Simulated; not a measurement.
# In2, PBE: a self-consistent calculation at fixed positions

Program: an electronic-structure code (development build), plane waves with its own PAW datasets. The system is an isolated atom, molecule or cluster in a periodic box.

## Input

Lengths are in Å, energies in eV and positions fractional. Keys for the starting density, mixing and convergence are left out.

```yaml
crystal:
  lattice:
    - [11.309734, 0.0, 0.0]
    - [0.0, 9.652189, 0.0]
    - [0.0, 0.0, 14.221367]
  atoms:
    - { symbol: In, position: [0.066253, 0.77503, 0.221335] }
    - { symbol: In, position: [0.188248, 0.757132, 0.010277] }
kpoints:
  mp_grid: { grid: [1, 1, 1], shift: [0.0, 0.0, 0.0] }
magnetization:
  spin_polarized: false
scf:
  occupations: { method: fermi_dirac }
  lower_state_search: "off"
hamiltonian:
  pseudopotentials: { kind: paw }
  xc: pbe
basis:
  ecutwfc: 420
```

## Result

- Free energy: -11192.3201 eV per cell, -5596.1600 eV per atom (its zero depends on the PAW datasets)
- Energy extrapolated to zero smearing: -11192.1530 eV per cell
- Valence electrons: 26
- k-points at the start of the run: 1
- Spin: not polarised

Electrons near each atom are the smooth valence density's integral over a sphere (radii in Å: In 1.40). The spheres may overlap, only waves up to 11 Å⁻¹ are summed, and the values aren't ionic charges.

| Atom | Electrons |
|---|---|
| In 1 | 11.26 |
| In 2 | 11.26 |

Long-wave Fourier components of the smooth valence density, as its integral over the cell times exp(-iG·r), in electrons:

| h k l | d, Å | Re | Im |
|---|---|---|---|
| 0 0 1 | 14.221 | 14.8 | -13.2 |
| 1 0 0 | 11.310 | 16.0 | -16.4 |
| 0 1 0 | 9.652 | 2.45 | 24.2 |
| 1 0 1 | 8.852 | 1.01 | -23.1 |
| 1 0 -1 | 8.852 | 11.9 | -0.86 |
| 0 1 1 | 7.986 | 13.1 | 12.0 |
| 0 1 -1 | 7.986 | -11.4 | 15.7 |
| 1 1 0 | 7.342 | 17.3 | 13.7 |
| 1 -1 0 | 7.342 | -13.5 | -16.1 |
| 0 0 2 | 7.111 | 0.64 | -5.47 |
| 1 1 1 | 6.524 | 21.3 | -1.23 |
| 1 1 -1 | 6.524 | 2.12 | 12.1 |
| 1 -1 1 | 6.524 | -21.8 | -3.18 |
| 1 -1 -1 | 6.524 | 0.29 | -10.1 |

This state isn't known to be the ground state.
